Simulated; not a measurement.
# Au3Yb3In3, PBE +U: a self-consistent calculation at fixed positions

Program: an electronic-structure code (development build), plane waves with its own PAW datasets. The cell is a known structure type with other elements put in, at an estimated volume. It was generated, and needn't be a real material.

## Input

Lengths are in Å, energies in eV and positions fractional. Keys for the starting density, mixing and convergence are left out.

```yaml
crystal:
  lattice:
    - [7.37776132, 0.0, 0.0]
    - [-3.68888066, 6.38933238, 0.0]
    - [0.0, 0.0, 4.01944203]
  atoms:
    - { symbol: Au, position: [0.3333, 0.6667, 0.0] }
    - { symbol: Au, position: [0.6667, 0.3333, 0.0] }
    - { symbol: Au, position: [0.0, 0.0, 0.5] }
    - { symbol: Yb, position: [0.585, 0.0, 0.5] }
    - { symbol: Yb, position: [0.415, 0.415, 0.5] }
    - { symbol: Yb, position: [0.0, 0.585, 0.5] }
    - { symbol: In, position: [0.245, 0.0, 0.0] }
    - { symbol: In, position: [0.755, 0.755, 0.0] }
    - { symbol: In, position: [0.0, 0.245, 0.0] }
kpoints:
  mp_grid: { grid: [3, 3, 5], shift: [0.0, 0.0, 0.5] }
magnetization:
  spin_polarized: true
scf:
  occupations: { method: fermi_dirac }
hamiltonian:
  pseudopotentials: { kind: paw }
  xc: pbe
  hubbard:
    projectors: all-electron-ortho-atomic
    sites: [{ species: Yb, l: f, u: 5.0, j: 0.47 }]
basis:
  ecutwfc: 420
```

## Result

- Free energy: -97630.4383 eV per cell, -10847.8265 eV per atom (its zero depends on the PAW datasets)
- Energy extrapolated to zero smearing: -97630.3371 eV per cell
- Valence electrons: 168
- k-points at the start of the run: 12
- Spin: collinear, with every site's spin moment under 0.01 μB

Electrons near each atom are the smooth valence density's integral over a sphere (radii in Å: Au 1.40, Yb 1.40, In 1.40). The spheres may overlap, only waves up to 11 Å⁻¹ are summed, and the values aren't ionic charges.

| Atom | Electrons |
|---|---|
| Au 1 | 18.00 |
| Au 2 | 18.00 |
| Au 3 | 18.16 |
| Yb 4 | 22.20 |
| Yb 5 | 22.20 |
| Yb 6 | 22.20 |
| In 7 | 11.68 |
| In 8 | 11.68 |
| In 9 | 11.68 |

Long-wave Fourier components of the smooth valence density, as its integral over the cell times exp(-iG·r), in electrons:

| h k l | d, Å | Re | Im |
|---|---|---|---|
| 0 1 0 | 6.389 | -3.66 | 0.00 |
| 1 0 0 | 6.389 | -3.66 | 0.00 |
| 1 -1 0 | 6.389 | -3.68 | 0.00 |
| 0 0 1 | 4.019 | -14.6 | 0.00 |
| 1 1 0 | 3.689 | 9.88 | 17.6 |
| 1 -2 0 | 3.689 | 9.88 | 17.6 |
| 2 -1 0 | 3.689 | 9.88 | -17.6 |
| 0 1 1 | 3.402 | -4.31 | 0.00 |
| 0 1 -1 | 3.402 | -4.31 | 0.00 |
| 1 0 1 | 3.402 | -4.31 | 0.00 |
| 1 0 -1 | 3.402 | -4.31 | 0.00 |
| 1 -1 1 | 3.402 | -4.32 | 0.00 |
| 1 -1 -1 | 3.402 | -4.32 | 0.00 |
| 0 2 0 | 3.195 | 25.6 | 0.00 |

This state isn't known to be the ground state.
